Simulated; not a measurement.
# Yb2Zn2Sn3LuAu, r2SCAN: a self-consistent calculation at fixed positions

Program: an electronic-structure code (development build), plane waves with its own PAW datasets. The cell is a stack of two films. It was generated, and needn't be a real material.

## Input

Lengths are in Å, energies in eV and positions fractional. Keys for the starting density, mixing and convergence are left out.

```yaml
crystal:
  lattice:
    - [4.571207, 0.047665, -0.00022]
    - [2.326882, 4.033587, 0.075298]
    - [-0.000562, 0.222404, 11.888919]
  atoms:
    - { symbol: Yb, position: [0.874989, 0.343787, 0.371932] }
    - { symbol: Yb, position: [0.826042, 0.286936, 0.060788] }
    - { symbol: Zn, position: [0.288849, 0.543049, 0.249025] }
    - { symbol: Zn, position: [0.559329, 0.957406, 0.569555] }
    - { symbol: Sn, position: [0.294344, 0.640663, 0.522781] }
    - { symbol: Sn, position: [0.622702, 0.929248, 0.185893] }
    - { symbol: Sn, position: [0.954039, 0.739014, 0.909604] }
    - { symbol: Lu, position: [0.316407, 0.072687, 0.749144] }
    - { symbol: Au, position: [0.941546, 0.735642, 0.68816] }
kpoints:
  mp_grid: { grid: [5, 5, 2], shift: [0.5, 0.5, 0.0] }
magnetization:
  spin_polarized: false
scf:
  occupations: { method: fermi_dirac, width: 0.0485 }
  lower_state_search: standard
hamiltonian:
  pseudopotentials: { kind: paw }
  xc: r2scan
basis:
  ecutwfc: 500
```

## Result

- Free energy: -80285.1462 eV per cell, -8920.5718 eV per atom (its zero depends on the PAW datasets)
- Energy extrapolated to zero smearing: -80285.1220 eV per cell
- Valence electrons: 158
- k-points at the start of the run: 26
- Spin: not polarised

Electrons near each atom are the smooth valence density's integral over a sphere (radii in Å: Yb 1.40, Zn 1.40, Sn 1.40, Lu 1.40, Au 1.40). The spheres may overlap, only waves up to 11 Å⁻¹ are summed, and the values aren't ionic charges.

| Atom | Electrons |
|---|---|
| Yb 1 | 22.06 |
| Yb 2 | 22.13 |
| Zn 3 | 11.34 |
| Zn 4 | 12.37 |
| Sn 5 | 12.56 |
| Sn 6 | 12.48 |
| Sn 7 | 12.40 |
| Lu 8 | 23.05 |
| Au 9 | 18.60 |

Long-wave Fourier components of the smooth valence density, as its integral over the cell times exp(-iG·r), in electrons:

| h k l | d, Å | Re | Im |
|---|---|---|---|
| 0 0 1 | 11.883 | -8.80 | 5.86 |
| 0 0 2 | 5.941 | -15.2 | -14.8 |
| 0 1 0 | 4.007 | 3.55 | -1.20 |
| 1 1 0 | 4.006 | -12.1 | -4.51 |
| 0 0 3 | 3.961 | 12.9 | -18.3 |
| 1 0 0 | 3.935 | 15.5 | 11.7 |
| 0 1 1 | 3.841 | -18.9 | 17.7 |
| 1 1 1 | 3.817 | -5.45 | -28.0 |
| 1 1 -1 | 3.776 | 17.5 | 30.0 |
| 1 0 -1 | 3.757 | -14.2 | 14.3 |
| 0 1 -1 | 3.755 | 27.2 | -39.8 |
| 1 0 1 | 3.715 | 33.5 | 16.5 |
| 0 1 2 | 3.381 | -5.08 | -23.8 |
| 1 1 2 | 3.350 | 43.2 | -0.13 |

This state isn't known to be the ground state.
